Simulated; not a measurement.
# Rh4Y2, PBE: a self-consistent calculation at fixed positions

Program: an electronic-structure code (development build), plane waves with its own PAW datasets. The cell matches entry 1523667 of the Crystallography Open Database, at 0.980 times its volume per atom.

## Input

Lengths are in Å, energies in eV and positions fractional. Keys for the starting density, mixing and convergence are left out.

```yaml
crystal:
  lattice:
    - [0.0, 3.723732, 3.723732]
    - [3.723732, 0.0, 3.723732]
    - [3.723732, 3.723732, 0.0]
  atoms:
    - { symbol: Rh, position: [0.625, 0.625, 0.625] }
    - { symbol: Rh, position: [0.125, 0.625, 0.625] }
    - { symbol: Rh, position: [0.625, 0.625, 0.125] }
    - { symbol: Rh, position: [0.625, 0.125, 0.625] }
    - { symbol: "Y", position: [0.0, 0.0, 0.0] }
    - { symbol: "Y", position: [0.25, 0.25, 0.25] }
kpoints:
  mp_grid: { grid: [4, 4, 4], shift: [0.0, 0.0, 0.0] }
magnetization:
  spin_polarized: false
scf:
  occupations: { method: fermi_dirac, width: 0.1284 }
  lower_state_search: "off"
hamiltonian:
  pseudopotentials: { kind: paw }
  xc: pbe
basis:
  ecutwfc: 420
```

## Result

- Free energy: -33313.2141 eV per cell, -5552.2024 eV per atom (its zero depends on the PAW datasets)
- Energy extrapolated to zero smearing: -33313.0898 eV per cell
- Valence electrons: 90
- k-points at the start of the run: 8
- Spin: not polarised

Electrons near each atom are the smooth valence density's integral over a sphere (radii in Å: Rh 1.40, Y 1.40). The spheres may overlap, only waves up to 11 Å⁻¹ are summed, and the values aren't ionic charges.

| Atom | Electrons |
|---|---|
| Rh 1 | 16.45 |
| Rh 2 | 16.45 |
| Rh 3 | 16.45 |
| Rh 4 | 16.45 |
| Y 5 | 9.00 |
| Y 6 | 9.00 |

Long-wave Fourier components of the smooth valence density, as its integral over the cell times exp(-iG·r), in electrons:

| h k l | d, Å | Re | Im |
|---|---|---|---|
| 0 1 0 | 4.300 | -11.7 | 11.7 |
| 1 0 0 | 4.300 | -11.7 | 11.7 |
| 1 1 1 | 4.300 | -11.7 | -11.7 |
| 0 0 1 | 4.300 | -11.7 | 11.7 |
| 1 2 1 | 2.633 | 8.78 | 0.00 |
| 2 1 1 | 2.633 | 8.78 | 0.00 |
| 0 1 -1 | 2.633 | 8.78 | 0.00 |
| 1 0 -1 | 2.633 | 8.78 | 0.00 |
| 1 1 2 | 2.633 | 8.78 | 0.00 |
| 1 -1 0 | 2.633 | 8.78 | 0.00 |
| 2 2 1 | 2.245 | 14.7 | -14.7 |
| 0 1 2 | 2.245 | 14.7 | 14.7 |
| 0 2 1 | 2.245 | 14.7 | 14.7 |
| 1 0 2 | 2.245 | 14.7 | 14.7 |

This state isn't known to be the ground state.
